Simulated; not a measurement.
# CaSn3, r2SCAN: a self-consistent calculation at fixed positions

Program: an electronic-structure code (development build), plane waves with its own PAW datasets. The cell is a known structure type with other elements put in, at an estimated volume. It was generated, and needn't be a real material.

## Input

Lengths are in Å, energies in eV and positions fractional. Keys for the starting density, mixing and convergence are left out.

```yaml
crystal:
  lattice:
    - [4.632, 0.0, 0.0]
    - [0.0, 4.632, 0.0]
    - [0.0, 0.0, 4.632]
  atoms:
    - { symbol: Ca, position: [0.0, 0.0, 0.0] }
    - { symbol: Sn, position: [0.0, 0.5, 0.5] }
    - { symbol: Sn, position: [0.5, 0.0, 0.5] }
    - { symbol: Sn, position: [0.5, 0.5, 0.0] }
kpoints:
  mp_grid: { grid: [4, 4, 4], shift: [0.5, 0.5, 0.5] }
magnetization:
  spin_polarized: false
scf:
  occupations: { method: fermi_dirac, width: 0.0538 }
  lower_state_search: "off"
hamiltonian:
  pseudopotentials: { kind: paw }
  xc: r2scan
basis:
  ecutwfc: 500
```

## Result

- Free energy: -19939.0236 eV per cell, -4984.7559 eV per atom (its zero depends on the PAW datasets)
- Energy extrapolated to zero smearing: -19939.0142 eV per cell
- Valence electrons: 52
- k-points at the start of the run: 4
- Spin: not polarised

Electrons near each atom are the smooth valence density's integral over a sphere (radii in Å: Ca 1.40, Sn 1.40). The spheres may overlap, only waves up to 11 Å⁻¹ are summed, and the values aren't ionic charges.

| Atom | Electrons |
|---|---|
| Ca 1 | 8.51 |
| Sn 2 | 12.24 |
| Sn 3 | 12.24 |
| Sn 4 | 12.24 |

Long-wave Fourier components of the smooth valence density, as its integral over the cell times exp(-iG·r), in electrons:

| h k l | d, Å | Re | Im |
|---|---|---|---|
| 0 0 1 | 4.632 | -3.37 | 0.00 |
| 0 1 0 | 4.632 | -3.37 | 0.00 |
| 1 0 0 | 4.632 | -3.37 | 0.00 |
| 0 1 1 | 3.275 | -2.83 | 0.00 |
| 0 1 -1 | 3.275 | -2.83 | 0.00 |
| 1 0 1 | 3.275 | -2.83 | 0.00 |
| 1 0 -1 | 3.275 | -2.83 | 0.00 |
| 1 1 0 | 3.275 | -2.83 | 0.00 |
| 1 -1 0 | 3.275 | -2.83 | 0.00 |
| 1 1 1 | 2.674 | 27.0 | 0.00 |
| 1 1 -1 | 2.674 | 27.0 | 0.00 |
| 1 -1 1 | 2.674 | 27.0 | 0.00 |
| 1 -1 -1 | 2.674 | 27.0 | 0.00 |
| 0 0 2 | 2.316 | 23.0 | 0.00 |

This state isn't known to be the ground state.
